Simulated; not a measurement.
# Sc2Au2Si2, r2SCAN: a self-consistent calculation at fixed positions

Program: an electronic-structure code (development build), plane waves with its own PAW datasets. The cell is a known structure type with other elements put in, at an estimated volume, with no exact symmetry. It was generated, and needn't be a real material.

## Input

Lengths are in Å, energies in eV and positions fractional. Keys for the starting density, mixing and convergence are left out.

```yaml
crystal:
  lattice:
    - [4.15783674, 0.04928048, 0.06158058]
    - [-2.03623994, 3.69120965, -0.08453594]
    - [0.09946201, -0.10023646, 6.49558521]
  atoms:
    - { symbol: Sc, position: [0.026437, 0.008351, 0.492187] }
    - { symbol: Au, position: [0.648147, 0.3141, 0.221333] }
    - { symbol: Au, position: [0.660863, 0.313699, 0.781794] }
    - { symbol: Sc, position: [0.003002, 0.978268, 0.005782] }
    - { symbol: Si, position: [0.341943, 0.707662, 0.301909] }
    - { symbol: Si, position: [0.342582, 0.664934, 0.702699] }
kpoints:
  mp_grid: { grid: [5, 5, 3], shift: [0.0, 0.5, 0.0] }
magnetization:
  spin_polarized: false
scf:
  occupations: { method: fermi_dirac }
  lower_state_search: "off"
hamiltonian:
  pseudopotentials: { kind: paw }
  xc: r2scan
basis:
  ecutwfc: 500
```

## Result

- Free energy: -31890.5469 eV per cell, -5315.0911 eV per atom (its zero depends on the PAW datasets)
- Energy extrapolated to zero smearing: -31890.5300 eV per cell
- Valence electrons: 68
- k-points at the start of the run: 38
- Spin: not polarised

Electrons near each atom are the smooth valence density's integral over a sphere (radii in Å: Sc 1.40, Au 1.40, Si 1.40). The spheres may overlap, only waves up to 11 Å⁻¹ are summed, and the values aren't ionic charges.

| Atom | Electrons |
|---|---|
| Sc 1 | 9.73 |
| Au 2 | 18.25 |
| Au 3 | 18.21 |
| Sc 4 | 9.60 |
| Si 5 | 3.75 |
| Si 6 | 3.64 |

Long-wave Fourier components of the smooth valence density, as the integral over the cell of the density times exp(-iG·r), in electrons:

| h k l | d, Å | Re | Im |
|---|---|---|---|
| 0 0 1 | 6.491 | 4.51 | -0.84 |
| 0 1 0 | 3.714 | 2.68 | -21.5 |
| 1 0 0 | 3.664 | -2.66 | 18.2 |
| 1 -1 0 | 3.590 | -1.98 | -21.9 |
| 0 1 -1 | 3.267 | -1.74 | -3.03 |
| 0 0 2 | 3.246 | -11.9 | 0.71 |
| 1 0 1 | 3.208 | -2.70 | 5.82 |
| 1 -1 1 | 3.198 | -2.96 | -5.96 |
| 0 1 1 | 3.182 | -1.47 | -4.64 |
| 1 0 -1 | 3.175 | -1.53 | 5.26 |
| 1 -1 -1 | 3.088 | -1.23 | -3.58 |
| 0 1 -2 | 2.482 | 17.3 | 16.0 |
| 1 -1 2 | 2.458 | 20.3 | 12.4 |
| 1 0 2 | 2.444 | 20.2 | -14.5 |

This state isn't known to be the ground state.
